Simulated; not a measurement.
# F6PtK2Cl, PBE: a self-consistent calculation at fixed positions

Program: an electronic-structure code (development build), plane waves with its own PAW datasets. The cell is a crystal's, with a point defect. It was generated, and needn't be a real material.

## Input

Lengths are in Å, energies in eV and positions fractional. Keys for the starting density, mixing and convergence are left out.

```yaml
crystal:
  lattice:
    - [5.846124, 0.247509, 0.013411]
    - [-2.708713, 5.128589, -0.068433]
    - [0.010803, -0.057418, 4.848148]
  atoms:
    - { symbol: F, position: [0.121953, 0.83802, 0.255767] }
    - { symbol: F, position: [0.191958, 0.315622, 0.257119] }
    - { symbol: F, position: [0.720944, 0.87761, 0.249782] }
    - { symbol: F, position: [0.871926, 0.15536, 0.758645] }
    - { symbol: F, position: [0.276884, 0.146752, 0.76545] }
    - { symbol: F, position: [0.866382, 0.706105, 0.758648] }
    - { symbol: Pt, position: [0.009011, 0.002368, 0.009504] }
    - { symbol: K, position: [0.307935, 0.641144, 0.716138] }
    - { symbol: K, position: [0.673728, 0.331805, 0.26837] }
    - { symbol: Cl, position: [0.972877, 0.065123, 0.520644] }
kpoints:
  mp_grid: { grid: [4, 4, 4], shift: [0.0, 0.0, 0.0] }
magnetization:
  spin_polarized: false
scf:
  occupations: { method: fermi_dirac }
  lower_state_search: "off"
hamiltonian:
  pseudopotentials: { kind: paw }
  xc: pbe
total_charge: 1
basis:
  ecutwfc: 420
```

## Result

- Free energy: -21523.2087 eV per cell, -2152.3209 eV per atom (its zero depends on the PAW datasets)
- Energy extrapolated to zero smearing: -21523.1295 eV per cell
- Valence electrons: 84
- k-points at the start of the run: 36
- Spin: not polarised

Electrons near each atom are the smooth valence density's integral over a sphere (radii in Å: F 0.96, Pt 1.40, K 1.40, Cl 1.28). The spheres may overlap, only waves up to 11 Å⁻¹ are summed, and the values aren't ionic charges.

| Atom | Electrons |
|---|---|
| F 1 | 6.77 |
| F 2 | 6.73 |
| F 3 | 6.77 |
| F 4 | 7.03 |
| F 5 | 6.79 |
| F 6 | 6.71 |
| Pt 7 | 18.13 |
| K 8 | 7.79 |
| K 9 | 7.80 |
| Cl 10 | 7.75 |

Long-wave Fourier components of the smooth valence density, as its integral over the cell times exp(-iG·r), in electrons:

| h k l | d, Å | Re | Im |
|---|---|---|---|
| 1 0 0 | 5.285 | 27.8 | -1.44 |
| 0 1 0 | 5.237 | 22.8 | -3.10 |
| 1 -1 0 | 4.924 | 24.9 | 2.06 |
| 0 0 1 | 4.847 | 7.64 | -0.56 |
| 0 1 -1 | 3.601 | 11.8 | 1.58 |
| 1 0 -1 | 3.584 | 5.07 | -2.67 |
| 1 0 1 | 3.560 | 12.5 | 1.55 |
| 0 1 1 | 3.516 | 7.92 | -0.04 |
| 1 -1 1 | 3.483 | 7.06 | -3.68 |
| 1 -1 -1 | 3.426 | 12.5 | -3.36 |
| 1 1 0 | 3.112 | 15.2 | 3.69 |
| 2 -1 0 | 2.916 | 14.3 | -2.65 |
| 1 -2 0 | 2.892 | 12.2 | 3.68 |
| 2 0 0 | 2.643 | -7.77 | 0.69 |

This state isn't known to be the ground state.
